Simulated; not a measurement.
# CrCl6, a composed functional: a self-consistent calculation at fixed positions

Program: an electronic-structure code (development build), plane waves with its own PAW datasets. The system is an isolated atom, molecule or cluster in a periodic box.

## Input

Lengths are in Å, energies in eV and positions fractional. Keys for the starting density, mixing and convergence are left out.

```yaml
crystal:
  lattice:
    - [13.42779, 0.0, 0.0]
    - [0.0, 13.51058, 0.0]
    - [0.0, 0.0, 13.246409]
  atoms:
    - { symbol: Cr, position: [0.496381294, 0.503266852, 0.503028434] }
    - { symbol: Cl, position: [0.645213153, 0.449245784, 0.437037028] }
    - { symbol: Cl, position: [0.52316402, 0.64738721, 0.427294741] }
    - { symbol: Cl, position: [0.354786847, 0.547960069, 0.560406042] }
    - { symbol: Cl, position: [0.474039635, 0.35261279, 0.565887349] }
    - { symbol: Cl, position: [0.57099299, 0.555596615, 0.640355119] }
    - { symbol: Cl, position: [0.423024286, 0.447831288, 0.359644881] }
kpoints:
  mp_grid: { grid: [1, 1, 1], shift: [0.0, 0.0, 0.0] }
magnetization:
  spin_polarized: false
scf:
  occupations: { method: fermi_dirac }
  lower_state_search: "off"
hamiltonian:
  pseudopotentials: { kind: paw }
  xc: { exchange: { slater: 0.37, pbe: 0.63 }, correlation: pbe }
basis:
  ecutwfc: 420
```

## Result

- Free energy: -9708.3639 eV per cell, -1386.9091 eV per atom (its zero depends on the PAW datasets)
- Energy extrapolated to zero smearing: -9708.1956 eV per cell
- Valence electrons: 56
- k-points at the start of the run: 1
- Spin: not polarised

Electrons near each atom are the smooth valence density's integral over a sphere (radii in Å: Cr 1.40, Cl 1.28). The spheres may overlap, only waves up to 11 Å⁻¹ are summed, and the values aren't ionic charges.

| Atom | Electrons |
|---|---|
| Cr 1 | 13.97 |
| Cl 2 | 6.08 |
| Cl 3 | 6.11 |
| Cl 4 | 6.15 |
| Cl 5 | 6.11 |
| Cl 6 | 6.12 |
| Cl 7 | 6.10 |

Long-wave Fourier components of the smooth valence density, as its integral over the cell times exp(-iG·r), in electrons:

| h k l | d, Å | Re | Im |
|---|---|---|---|
| 0 1 0 | 13.511 | -47.3 | 0.27 |
| 1 0 0 | 13.428 | -47.3 | -0.61 |
| 0 0 1 | 13.246 | -46.9 | -0.16 |
| 1 1 0 | 9.524 | 39.2 | 0.24 |
| 1 -1 0 | 9.524 | 39.9 | 0.94 |
| 0 1 1 | 9.459 | 39.1 | -0.08 |
| 0 1 -1 | 9.459 | 40.0 | -0.21 |
| 1 0 1 | 9.430 | 39.8 | 0.57 |
| 1 0 -1 | 9.430 | 39.4 | 0.54 |
| 1 1 1 | 7.733 | -33.7 | -0.30 |
| 1 1 -1 | 7.733 | -33.0 | -0.32 |
| 1 -1 1 | 7.733 | -32.5 | -0.62 |
| 1 -1 -1 | 7.733 | -33.3 | -0.85 |
| 0 2 0 | 6.755 | 28.5 | -0.50 |

This state isn't known to be the ground state.
